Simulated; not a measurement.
# Ga8Eu2, PBE: a self-consistent calculation at fixed positions

Program: an electronic-structure code (development build), plane waves with its own PAW datasets. The cell is strained, with displaced atoms. It was generated, and needn't be a real material.

## Input

Lengths are in Å, energies in eV and positions fractional. Keys for the starting density, mixing and convergence are left out.

```yaml
crystal:
  lattice:
    - [-2.414935, 6.410617, 5.237025]
    - [4.545853, -0.083274, -0.014099]
    - [2.248386, 2.175115, -5.352999]
  atoms:
    - { symbol: Ga, position: [0.378747, 0.255006, 0.861258] }
    - { symbol: Ga, position: [0.880266, 0.250757, 0.381155] }
    - { symbol: Ga, position: [0.123633, 0.739659, 0.617625] }
    - { symbol: Ga, position: [0.6206, 0.749611, 0.12062] }
    - { symbol: Ga, position: [0.188104, 0.380114, 0.422924] }
    - { symbol: Ga, position: [0.693796, 0.385169, 0.933426] }
    - { symbol: Ga, position: [0.312412, 0.630993, 0.073737] }
    - { symbol: Ga, position: [0.802518, 0.611968, 0.564628] }
    - { symbol: Eu, position: [0.00016, 0.004784, 5.6e-05] }
    - { symbol: Eu, position: [0.500271, 0.012899, 0.500791] }
kpoints:
  mp_grid: { grid: [3, 4, 3], shift: [0.0, 0.5, 0.5] }
magnetization:
  spin_polarized: false
scf:
  occupations: { method: fermi_dirac }
  lower_state_search: "off"
hamiltonian:
  pseudopotentials: { kind: paw }
  xc: pbe
basis:
  ecutwfc: 420
```

## Result

- Free energy: -47787.9637 eV per cell, -4778.7964 eV per atom (its zero depends on the PAW datasets)
- Energy extrapolated to zero smearing: -47787.0881 eV per cell
- Valence electrons: 138
- k-points at the start of the run: 18
- Spin: not polarised

Electrons near each atom are the smooth valence density's integral over a sphere (radii in Å: Ga 1.40, Eu 1.40). The spheres may overlap, only waves up to 11 Å⁻¹ are summed, and the values aren't ionic charges.

| Atom | Electrons |
|---|---|
| Ga 1 | 12.08 |
| Ga 2 | 12.10 |
| Ga 3 | 12.08 |
| Ga 4 | 12.11 |
| Ga 5 | 12.21 |
| Ga 6 | 12.18 |
| Ga 7 | 12.15 |
| Ga 8 | 12.17 |
| Eu 9 | 14.68 |
| Eu 10 | 14.69 |

Long-wave Fourier components of the smooth valence density, as its integral over the cell times exp(-iG·r), in electrons:

| h k l | d, Å | Re | Im |
|---|---|---|---|
| 1 0 0 | 7.883 | -0.38 | 0.18 |
| 0 0 1 | 5.538 | -1.13 | -0.38 |
| 1 0 -1 | 5.315 | -14.4 | 1.63 |
| 1 -1 -1 | 4.189 | -6.38 | 1.07 |
| 0 1 0 | 4.167 | -7.66 | -1.01 |
| 1 0 1 | 4.016 | -7.58 | -0.48 |
| 1 -1 0 | 4.011 | -0.88 | 0.05 |
| 2 0 0 | 3.941 | -5.34 | -0.41 |
| 0 1 1 | 3.900 | 2.14 | 1.87 |
| 2 0 -1 | 3.770 | 1.28 | 0.26 |
| 2 -1 -1 | 3.526 | 1.29 | -0.25 |
| 1 1 0 | 3.426 | 0.31 | -1.24 |
| 2 -1 0 | 3.180 | 20.1 | 2.61 |
| 1 1 1 | 3.062 | 19.3 | -2.38 |

This state isn't known to be the ground state.
